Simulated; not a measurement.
# Yb4Zr4Pb4, PBE: a self-consistent calculation at fixed positions

Program: an electronic-structure code (development build), plane waves with its own PAW datasets. The cell is a known structure type with other elements put in, then strained and with its atoms displaced. It was generated, and needn't be a real material.

## Input

Lengths are in Å, energies in eV and positions fractional. Keys for the starting density, mixing and convergence are left out.

```yaml
crystal:
  lattice:
    - [6.89052, 0.243243, 0.155827]
    - [0.153106, 4.757313, -0.117183]
    - [0.179976, -0.215023, 8.031844]
  atoms:
    - { symbol: Yb, position: [0.261423, 0.233666, 0.105303] }
    - { symbol: Yb, position: [0.233348, 0.755654, 0.605424] }
    - { symbol: Yb, position: [0.757243, 0.258391, 0.389597] }
    - { symbol: Yb, position: [0.744653, 0.75391, 0.887362] }
    - { symbol: Zr, position: [0.531339, 0.245725, 0.705216] }
    - { symbol: Zr, position: [0.987466, 0.745541, 0.199421] }
    - { symbol: Zr, position: [0.017631, 0.241635, 0.796921] }
    - { symbol: Zr, position: [0.477256, 0.751583, 0.292637] }
    - { symbol: Pb, position: [0.65557, 0.265298, 0.071229] }
    - { symbol: Pb, position: [0.851542, 0.749826, 0.568255] }
    - { symbol: Pb, position: [0.156617, 0.251035, 0.426955] }
    - { symbol: Pb, position: [0.349335, 0.754789, 0.932888] }
kpoints:
  mp_grid: { grid: [3, 4, 3], shift: [0.5, 0.0, 0.0] }
magnetization:
  spin_polarized: false
scf:
  occupations: { method: fermi_dirac }
  lower_state_search: "off"
hamiltonian:
  pseudopotentials: { kind: paw }
  xc: pbe
basis:
  ecutwfc: 420
```

## Result

- Free energy: -119535.0030 eV per cell, -9961.2502 eV per atom (its zero depends on the PAW datasets)
- Energy extrapolated to zero smearing: -119534.7676 eV per cell
- Valence electrons: 200
- k-points at the start of the run: 19
- Spin: not polarised

Electrons near each atom are the smooth valence density's integral over a sphere (radii in Å: Yb 1.40, Zr 1.40, Pb 1.40). The spheres may overlap, only waves up to 11 Å⁻¹ are summed, and the values aren't ionic charges.

| Atom | Electrons |
|---|---|
| Yb 1 | 22.54 |
| Yb 2 | 22.47 |
| Yb 3 | 22.46 |
| Yb 4 | 22.50 |
| Zr 5 | 10.04 |
| Zr 6 | 10.05 |
| Zr 7 | 10.06 |
| Zr 8 | 10.06 |
| Pb 9 | 12.46 |
| Pb 10 | 12.48 |
| Pb 11 | 12.45 |
| Pb 12 | 12.47 |

Long-wave Fourier components of the smooth valence density, as its integral over the cell times exp(-iG·r), in electrons:

| h k l | d, Å | Re | Im |
|---|---|---|---|
| 0 0 1 | 8.017 | 0.57 | -0.35 |
| 1 0 0 | 6.873 | 1.26 | 0.21 |
| 1 0 1 | 5.345 | -18.7 | 1.21 |
| 1 0 -1 | 5.100 | -14.9 | -1.60 |
| 0 1 0 | 4.744 | 1.97 | 0.17 |
| 0 1 -1 | 4.182 | 36.1 | -2.07 |
| 1 1 0 | 4.037 | 1.26 | -2.23 |
| 0 0 2 | 4.009 | 14.0 | 0.17 |
| 0 1 1 | 3.990 | -32.5 | 0.85 |
| 1 -1 0 | 3.784 | -1.05 | -5.93 |
| 1 1 -1 | 3.632 | -28.0 | -1.04 |
| 1 1 1 | 3.580 | -32.9 | -2.32 |
| 1 0 2 | 3.537 | -45.6 | -3.44 |
| 1 -1 1 | 3.517 | 29.6 | 1.40 |

This state isn't known to be the ground state.
